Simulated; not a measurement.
# B3N6NaSr4, r2SCAN: a self-consistent calculation at fixed positions

Program: an electronic-structure code (development build), plane waves with its own PAW datasets. The cell is a known structure type with other elements put in, at an estimated volume, with no exact symmetry. It was generated, and needn't be a real material.

## Input

Lengths are in Å, energies in eV and positions fractional. Keys for the starting density, mixing and convergence are left out.

```yaml
crystal:
  lattice:
    - [-3.85349413, 3.75955516, 3.73916119]
    - [3.82034103, -3.76082245, 3.70727638]
    - [3.75975768, 3.667086, -3.74042949]
  atoms:
    - { symbol: B, position: [0.000694, 0.493469, 0.500969] }
    - { symbol: B, position: [0.498344, 0.999969, 0.495543] }
    - { symbol: B, position: [0.509462, 0.500561, 0.996302] }
    - { symbol: "N", position: [0.009196, 0.326714, 0.330248] }
    - { symbol: "N", position: [0.323739, 0.997459, 0.325506] }
    - { symbol: "N", position: [0.009093, 0.680837, 0.680556] }
    - { symbol: "N", position: [0.679983, 0.004931, 0.686099] }
    - { symbol: "N", position: [0.325157, 0.318117, 0.994945] }
    - { symbol: "N", position: [0.673834, 0.675761, 0.992416] }
    - { symbol: Na, position: [0.001841, 0.999072, 0.001567] }
    - { symbol: Sr, position: [0.499111, 0.497691, 0.49974] }
    - { symbol: Sr, position: [0.508504, 0.997776, 0.000902] }
    - { symbol: Sr, position: [0.99815, 0.002753, 0.489796] }
    - { symbol: Sr, position: [0.005298, 0.50391, 0.996349] }
kpoints:
  mp_grid: { grid: [4, 4, 4], shift: [0.0, 0.5, 0.0] }
magnetization:
  spin_polarized: false
scf:
  occupations: { method: fermi_dirac, width: 0.1142 }
  lower_state_search: "off"
hamiltonian:
  pseudopotentials: { kind: paw }
  xc: r2scan
basis:
  ecutwfc: 500
```

## Result

- Free energy: -18504.8073 eV per cell, -1321.7720 eV per atom (its zero depends on the PAW datasets)
- Energy extrapolated to zero smearing: -18504.8073 eV per cell
- Valence electrons: 88
- k-points at the start of the run: 32
- Spin: not polarised

Electrons near each atom are the smooth valence density's integral over a sphere (radii in Å: B 1.15, N 1.02, Na 1.40, Sr 1.40). The spheres may overlap, only waves up to 11 Å⁻¹ are summed, and the values aren't ionic charges.

| Atom | Electrons |
|---|---|
| B 1 | 4.47 |
| B 2 | 4.63 |
| B 3 | 4.60 |
| N 4 | 5.17 |
| N 5 | 5.22 |
| N 6 | 5.10 |
| N 7 | 5.09 |
| N 8 | 5.09 |
| N 9 | 5.22 |
| Na 10 | 8.56 |
| Sr 11 | 8.07 |
| Sr 12 | 8.07 |
| Sr 13 | 8.07 |
| Sr 14 | 8.07 |

Long-wave Fourier components of the smooth valence density, as its integral over the cell times exp(-iG·r), in electrons:

| h k l | d, Å | Re | Im |
|---|---|---|---|
| 1 -1 0 | 5.371 | 6.77 | 0.53 |
| 1 0 -1 | 5.335 | 6.73 | 0.95 |
| 0 1 0 | 5.288 | 6.99 | -0.04 |
| 0 1 -1 | 5.259 | 7.05 | 1.56 |
| 1 0 0 | 5.256 | 6.78 | -0.31 |
| 0 0 1 | 5.239 | 6.97 | 0.27 |
| 1 -1 -1 | 3.789 | 0.53 | 0.34 |
| 1 1 -1 | 3.723 | 0.52 | 0.75 |
| 1 -1 1 | 3.712 | 0.51 | -0.60 |
| 2 -1 -1 | 3.109 | -6.06 | 0.20 |
| 1 -2 0 | 3.091 | -5.63 | 0.68 |
| 2 -1 0 | 3.072 | -5.80 | 0.35 |
| 2 0 -1 | 3.068 | -5.55 | -0.67 |
| 1 -2 1 | 3.064 | -4.96 | 0.22 |

This state isn't known to be the ground state.
